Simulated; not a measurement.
# CH4, PBE: a self-consistent calculation at fixed positions

Program: an electronic-structure code (development build), plane waves with its own PAW datasets. The system is an isolated atom, molecule or cluster in a periodic box.

## Input

Lengths are in Å, energies in eV and positions fractional. Keys for the starting density, mixing and convergence are left out.

```yaml
crystal:
  lattice:
    - [9.238434, 0.0, 0.0]
    - [0.0, 9.244054, 0.0]
    - [0.0, 0.0, 9.385536]
  atoms:
    - { symbol: C, position: [0.530296037, 0.512593526, 0.506427368] }
    - { symbol: H, position: [0.414846028, 0.485812143, 0.495606963] }
    - { symbol: H, position: [0.569389982, 0.554302215, 0.408344016] }
    - { symbol: H, position: [0.53631847, 0.58540619, 0.591655984] }
    - { symbol: H, position: [0.585153972, 0.41459381, 0.528321607] }
kpoints:
  mp_grid: { grid: [1, 1, 1], shift: [0.0, 0.0, 0.0] }
magnetization:
  spin_polarized: false
scf:
  occupations: { method: methfessel_paxton, width: 0.0839 }
  lower_state_search: "off"
hamiltonian:
  pseudopotentials: { kind: paw }
  xc: pbe
basis:
  ecutwfc: 420
```

## Result

- Free energy: -315.6003 eV per cell, -63.1201 eV per atom (its zero depends on the PAW datasets)
- Energy extrapolated to zero smearing: -315.6003 eV per cell
- Valence electrons: 8
- k-points at the start of the run: 1
- Spin: not polarised

Electrons near each atom are the smooth valence density's integral over a sphere (radii in Å: C 1.06, H 0.66). The spheres may overlap, only waves up to 11 Å⁻¹ are summed, and the values aren't ionic charges.

| Atom | Electrons |
|---|---|
| C 1 | 4.71 |
| H 2 | 0.86 |
| H 3 | 0.91 |
| H 4 | 0.93 |
| H 5 | 0.91 |

Long-wave Fourier components of the smooth valence density, as its integral over the cell times exp(-iG·r), in electrons:

| h k l | d, Å | Re | Im |
|---|---|---|---|
| 0 0 1 | 9.386 | -7.30 | 0.29 |
| 0 1 0 | 9.244 | -7.27 | 0.53 |
| 1 0 0 | 9.238 | -7.16 | 1.33 |
| 0 1 1 | 6.586 | 6.64 | -0.63 |
| 0 1 -1 | 6.586 | 6.67 | -0.18 |
| 1 0 1 | 6.584 | 6.50 | -1.46 |
| 1 0 -1 | 6.584 | 6.57 | -0.89 |
| 1 1 0 | 6.535 | 6.43 | -1.69 |
| 1 -1 0 | 6.535 | 6.61 | -0.63 |
| 1 1 1 | 5.363 | -5.86 | 1.70 |
| 1 1 -1 | 5.363 | -5.96 | 1.17 |
| 1 -1 1 | 5.363 | -6.04 | 0.79 |
| 1 -1 -1 | 5.363 | -6.02 | 0.43 |
| 0 0 2 | 4.693 | 5.57 | -0.50 |

This state isn't known to be the ground state.
